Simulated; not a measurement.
# P8Pa6, a composed functional: a self-consistent calculation at fixed positions

Program: an electronic-structure code (development build), plane waves with its own PAW datasets. The cell is strained, with displaced atoms. It was generated, and needn't be a real material.

## Input

Lengths are in Å, energies in eV and positions fractional. Keys for the starting density, mixing and convergence are left out.

```yaml
crystal:
  lattice:
    - [-4.155724, 4.118208, 4.144304]
    - [4.169875, -4.13449, 4.174737]
    - [4.181792, 4.160558, -4.160586]
  atoms:
    - { symbol: P, position: [0.171951, 0.169092, 0.165582] }
    - { symbol: P, position: [0.822051, 0.479283, 0.002245] }
    - { symbol: P, position: [0.51516, 0.987473, 0.326264] }
    - { symbol: P, position: [0.994671, 0.821497, 0.49707] }
    - { symbol: P, position: [0.340373, 0.491924, 0.995889] }
    - { symbol: P, position: [0.673102, 0.666296, 0.667175] }
    - { symbol: P, position: [0.98158, 0.317206, 0.485984] }
    - { symbol: P, position: [0.512202, 0.00878, 0.840801] }
    - { symbol: Pa, position: [0.2555, 0.619384, 0.379375] }
    - { symbol: Pa, position: [0.386542, 0.246563, 0.62327] }
    - { symbol: Pa, position: [0.739926, 0.872837, 0.113705] }
    - { symbol: Pa, position: [0.128226, 0.741854, 0.869805] }
    - { symbol: Pa, position: [0.622537, 0.378613, 0.247075] }
    - { symbol: Pa, position: [0.884413, 0.13049, 0.751265] }
kpoints:
  mp_grid: { grid: [3, 3, 3], shift: [0.0, 0.0, 0.5] }
magnetization:
  spin_polarized: false
scf:
  occupations: { method: fermi_dirac, width: 0.0657 }
  lower_state_search: "off"
hamiltonian:
  pseudopotentials: { kind: paw }
  xc: { exchange: r2scan, correlation: pbesol }
basis:
  ecutwfc: 500
```

## Result

- Free energy: -88152.8670 eV per cell, -6296.6334 eV per atom (its zero depends on the PAW datasets)
- Energy extrapolated to zero smearing: -88152.7373 eV per cell
- Valence electrons: 118
- k-points at the start of the run: 14
- Spin: not polarised

Electrons near each atom are the smooth valence density's integral over a sphere (radii in Å: P 1.39, Pa 1.40). The spheres may overlap, only waves up to 11 Å⁻¹ are summed, and the values aren't ionic charges.

| Atom | Electrons |
|---|---|
| P 1 | 4.82 |
| P 2 | 4.84 |
| P 3 | 4.84 |
| P 4 | 4.80 |
| P 5 | 4.87 |
| P 6 | 4.85 |
| P 7 | 4.83 |
| P 8 | 4.86 |
| Pa 9 | 9.66 |
| Pa 10 | 9.66 |
| Pa 11 | 9.71 |
| Pa 12 | 9.65 |
| Pa 13 | 9.74 |
| Pa 14 | 9.70 |

Long-wave Fourier components of the smooth valence density, as the integral over the cell of the density times exp(-iG·r), in electrons:

| h k l | d, Å | Re | Im |
|---|---|---|---|
| 0 1 0 | 5.904 | -0.97 | -0.95 |
| 0 0 1 | 5.898 | 0.61 | 0.30 |
| 1 0 -1 | 5.884 | -0.94 | -0.70 |
| 0 1 -1 | 5.880 | 0.55 | -0.94 |
| 1 -1 0 | 5.861 | -0.41 | 1.04 |
| 1 0 0 | 5.856 | -1.67 | 1.36 |
| 1 -1 -1 | 4.176 | -0.63 | 1.17 |
| 1 1 -1 | 4.160 | 0.09 | -0.96 |
| 1 -1 1 | 4.139 | 0.80 | 0.14 |
| 0 1 1 | 3.411 | 4.33 | 11.6 |
| 1 0 -2 | 3.408 | -5.40 | -11.8 |
| 1 -2 0 | 3.401 | 4.63 | 12.6 |
| 0 2 -1 | 3.400 | -5.07 | 14.0 |
| 1 1 -2 | 3.400 | -3.97 | -11.3 |

This state isn't known to be the ground state.
